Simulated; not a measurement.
# V2W2O8, a composed functional: a self-consistent calculation at fixed positions

Program: an electronic-structure code (development build), plane waves with its own PAW datasets. The cell is a known structure type with other elements put in, at an estimated volume. It was generated, and needn't be a real material.

## Input

Lengths are in Å, energies in eV and positions fractional. Keys for the starting density, mixing and convergence are left out.

```yaml
crystal:
  lattice:
    - [4.488532, 2.823583, 0.0]
    - [4.488532, -2.823583, 0.0]
    - [0.179611, 0.0, -4.491373]
  atoms:
    - { symbol: V, position: [0.259, 0.259, 0.5142] }
    - { symbol: V, position: [0.741, 0.741, 0.4858] }
    - { symbol: W, position: [0.7716, 0.2284, 0.0] }
    - { symbol: W, position: [0.2284, 0.7716, 0.0] }
    - { symbol: O, position: [0.3953, 0.9055, 0.6988] }
    - { symbol: O, position: [0.0945, 0.6047, 0.3012] }
    - { symbol: O, position: [0.6047, 0.0945, 0.3012] }
    - { symbol: O, position: [0.9055, 0.3953, 0.6988] }
    - { symbol: O, position: [0.1141, 0.1141, 0.2209] }
    - { symbol: O, position: [0.8859, 0.8859, 0.7791] }
    - { symbol: O, position: [0.4023, 0.4023, 0.8025] }
    - { symbol: O, position: [0.5977, 0.5977, 0.1975] }
kpoints:
  mp_grid: { grid: [4, 4, 4], shift: [0.5, 0.5, 0.5] }
magnetization:
  spin_polarized: false
scf:
  occupations: { method: fermi_dirac }
  lower_state_search: "off"
hamiltonian:
  pseudopotentials: { kind: paw }
  xc: { exchange: r2scan, correlation: pbesol }
total_charge: -1
basis:
  ecutwfc: 500
```

## Result

- Free energy: -31212.3561 eV per cell, -2601.0297 eV per atom (its zero depends on the PAW datasets)
- Energy extrapolated to zero smearing: -31212.2295 eV per cell
- Valence electrons: 103
- k-points at the start of the run: 20
- Spin: not polarised

Electrons near each atom are the smooth valence density's integral over a sphere (radii in Å: V 1.40, W 1.40, O 0.95). The spheres may overlap, only waves up to 11 Å⁻¹ are summed, and the values aren't ionic charges.

| Atom | Electrons |
|---|---|
| V 1 | 14.07 |
| V 2 | 14.07 |
| W 3 | 13.82 |
| W 4 | 13.82 |
| O 5 | 6.00 |
| O 6 | 6.00 |
| O 7 | 6.00 |
| O 8 | 6.00 |
| O 9 | 5.97 |
| O 10 | 5.97 |
| O 11 | 5.96 |
| O 12 | 5.96 |

Long-wave Fourier components of the smooth valence density, as its integral over the cell times exp(-iG·r), in electrons:

| h k l | d, Å | Re | Im |
|---|---|---|---|
| 0 1 0 | 4.779 | 1.42 | 0.00 |
| 1 0 0 | 4.779 | 1.42 | 0.00 |
| 0 0 1 | 4.491 | -1.64 | 0.00 |
| 1 1 0 | 4.485 | -1.90 | 0.00 |
| 0 1 1 | 3.308 | 2.99 | 0.00 |
| 1 0 1 | 3.308 | 2.99 | 0.00 |
| 1 1 1 | 3.239 | 35.2 | 0.00 |
| 0 1 -1 | 3.239 | 0.81 | 0.00 |
| 1 0 -1 | 3.239 | 0.81 | 0.00 |
| 1 1 -1 | 3.112 | 35.6 | 0.00 |
| 1 -1 0 | 2.824 | 2.94 | 0.00 |
| 1 2 0 | 2.642 | 1.51 | 0.00 |
| 2 1 0 | 2.642 | 1.51 | 0.00 |
| 1 -1 1 | 2.390 | -15.6 | 0.00 |

This state isn't known to be the ground state.
